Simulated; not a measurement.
# N8Sn4Mg4, PBE: a self-consistent calculation at fixed positions

Program: an electronic-structure code (development build), plane waves with its own PAW datasets. The cell is a known structure type with other elements put in, then strained and with its atoms displaced. It was generated, and needn't be a real material.

## Input

Lengths are in Å, energies in eV and positions fractional. Keys for the starting density, mixing and convergence are left out.

```yaml
crystal:
  lattice:
    - [5.507807, 0.026041, 0.118302]
    - [0.031962, 6.805433, 0.105909]
    - [0.111865, 0.081595, 5.203531]
  atoms:
    - { symbol: "N", position: [0.037535, 0.094454, 0.360387] }
    - { symbol: "N", position: [0.958075, 0.919768, 0.854394] }
    - { symbol: "N", position: [0.445267, 0.601269, 0.843324] }
    - { symbol: "N", position: [0.562362, 0.412898, 0.337346] }
    - { symbol: "N", position: [0.103375, 0.66759, 0.39587] }
    - { symbol: "N", position: [0.919993, 0.350291, 0.921322] }
    - { symbol: "N", position: [0.394371, 0.170282, 0.892891] }
    - { symbol: "N", position: [0.591855, 0.863247, 0.399605] }
    - { symbol: Sn, position: [0.069369, 0.105875, 0.976461] }
    - { symbol: Sn, position: [0.947779, 0.868536, 0.486971] }
    - { symbol: Sn, position: [0.445326, 0.619558, 0.50436] }
    - { symbol: Sn, position: [0.5664, 0.374816, 0.998186] }
    - { symbol: Mg, position: [0.085865, 0.621961, 0.005184] }
    - { symbol: Mg, position: [0.945115, 0.387718, 0.512853] }
    - { symbol: Mg, position: [0.411329, 0.105596, 0.503758] }
    - { symbol: Mg, position: [0.588784, 0.871493, 0.005097] }
kpoints:
  mp_grid: { grid: [3, 3, 4], shift: [0.0, 0.0, 0.0] }
magnetization:
  spin_polarized: false
scf:
  occupations: { method: fermi_dirac }
  lower_state_search: "off"
hamiltonian:
  pseudopotentials: { kind: paw }
  xc: pbe
basis:
  ecutwfc: 420
```

## Result

- Free energy: -34852.6245 eV per cell, -2178.2890 eV per atom (its zero depends on the PAW datasets)
- Energy extrapolated to zero smearing: -34852.6245 eV per cell
- Valence electrons: 136
- k-points at the start of the run: 19
- Spin: not polarised

Electrons near each atom are the smooth valence density's integral over a sphere (radii in Å: N 1.02, Sn 1.40, Mg 1.40). The spheres may overlap, only waves up to 11 Å⁻¹ are summed, and the values aren't ionic charges.

| Atom | Electrons |
|---|---|
| N 1 | 5.30 |
| N 2 | 5.61 |
| N 3 | 5.37 |
| N 4 | 5.35 |
| N 5 | 5.39 |
| N 6 | 5.16 |
| N 7 | 5.28 |
| N 8 | 5.14 |
| Sn 9 | 14.42 |
| Sn 10 | 14.27 |
| Sn 11 | 13.98 |
| Sn 12 | 13.96 |
| Mg 13 | 9.42 |
| Mg 14 | 9.25 |
| Mg 15 | 9.45 |
| Mg 16 | 9.32 |

Long-wave Fourier components of the smooth valence density, as the integral over the cell of the density times exp(-iG·r), in electrons:

| h k l | d, Å | Re | Im |
|---|---|---|---|
| 0 1 0 | 6.803 | 0.78 | 2.15 |
| 1 0 0 | 5.504 | 1.42 | -2.44 |
| 0 0 1 | 5.198 | 0.20 | 1.02 |
| 1 1 0 | 4.296 | 12.1 | -0.75 |
| 1 -1 0 | 4.261 | 12.8 | -0.88 |
| 0 1 1 | 4.193 | 2.60 | -12.2 |
| 0 1 -1 | 4.070 | -3.39 | -12.3 |
| 1 0 1 | 3.862 | 1.91 | 1.67 |
| 1 0 -1 | 3.701 | -2.38 | 0.80 |
| 0 2 0 | 3.401 | 5.58 | 0.71 |
| 1 1 1 | 3.401 | 4.09 | -0.13 |
| 1 -1 1 | 3.318 | -0.03 | 0.38 |
| 1 -1 -1 | 3.273 | 2.53 | -2.93 |
| 1 1 -1 | 3.229 | -0.21 | 0.31 |

This state isn't known to be the ground state.
